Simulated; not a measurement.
# TiSrLi2S4, r2SCAN +U: a self-consistent calculation at fixed positions

Program: an electronic-structure code (development build), plane waves with its own PAW datasets. The cell is a known structure type with other elements put in, at an estimated volume. It was generated, and needn't be a real material.

## Input

Lengths are in Å, energies in eV and positions fractional. Keys for the starting density, mixing and convergence are left out.

```yaml
crystal:
  lattice:
    - [-3.26664366, 3.26664366, 3.88425877]
    - [3.26664366, -3.26664366, 3.88425877]
    - [3.26664366, 3.26664366, -3.88425877]
  atoms:
    - { symbol: Ti, position: [0.0, 0.0, 0.0] }
    - { symbol: Sr, position: [0.5, 0.5, 0.0] }
    - { symbol: Li, position: [0.25, 0.75, 0.5] }
    - { symbol: Li, position: [0.75, 0.25, 0.5] }
    - { symbol: S, position: [0.03526, 0.03526, 0.4132] }
    - { symbol: S, position: [0.96474, 0.37794, 0.0] }
    - { symbol: S, position: [0.62206, 0.62206, 0.5868] }
    - { symbol: S, position: [0.37794, 0.96474, 0.0] }
kpoints:
  mp_grid: { grid: [4, 4, 4], shift: [0.0, 0.0, 0.0] }
magnetization:
  spin_polarized: false
scf:
  occupations: { method: fermi_dirac }
hamiltonian:
  pseudopotentials: { kind: paw }
  xc: r2scan
  hubbard:
    projectors: all-electron-ortho-atomic
    sites: [{ species: Ti, l: d, u_eff: 4.4 }]
basis:
  ecutwfc: 500
```

## Result

- Free energy: -10102.8374 eV per cell, -1262.8547 eV per atom (its zero depends on the PAW datasets)
- Energy extrapolated to zero smearing: -10102.8374 eV per cell
- Valence electrons: 52
- k-points at the start of the run: 13
- Spin: not polarised

Electrons near each atom are the smooth valence density's integral over a sphere (radii in Å: Ti 1.40, Sr 1.40, Li 1.40, S 1.32). The spheres may overlap, only waves up to 11 Å⁻¹ are summed, and the values aren't ionic charges.

| Atom | Electrons |
|---|---|
| Ti 1 | 10.89 |
| Sr 2 | 8.00 |
| Li 3 | 2.89 |
| Li 4 | 2.89 |
| S 5 | 5.44 |
| S 6 | 5.44 |
| S 7 | 5.44 |
| S 8 | 5.44 |

Eigenvalues of the Hubbard occupation matrices (for one spin):

- Ti 1 3d: 0.13 0.14 0.30 0.30 0.31

Long-wave Fourier components of the smooth valence density, as its integral over the cell times exp(-iG·r), in electrons:

| h k l | d, Å | Re | Im |
|---|---|---|---|
| 0 1 0 | 5.000 | 4.77 | 0.00 |
| 0 1 -1 | 5.000 | 4.77 | 0.00 |
| 1 0 0 | 5.000 | 4.77 | 0.00 |
| 1 0 -1 | 5.000 | 4.77 | 0.00 |
| 0 0 1 | 4.620 | 12.7 | 0.00 |
| 1 -1 0 | 4.620 | 12.7 | 0.00 |
| 1 1 -1 | 3.884 | 1.81 | 0.00 |
| 1 -1 1 | 3.267 | 5.93 | 0.00 |
| 1 -1 -1 | 3.267 | 5.93 | 0.00 |
| 0 2 -1 | 2.973 | 14.9 | 8.31 |
| 1 1 0 | 2.973 | 14.9 | -8.31 |
| 1 1 -2 | 2.973 | 14.9 | -8.31 |
| 2 0 -1 | 2.973 | 14.9 | 8.31 |
| 0 1 1 | 2.735 | 1.46 | -4.07 |

This state isn't known to be the ground state.
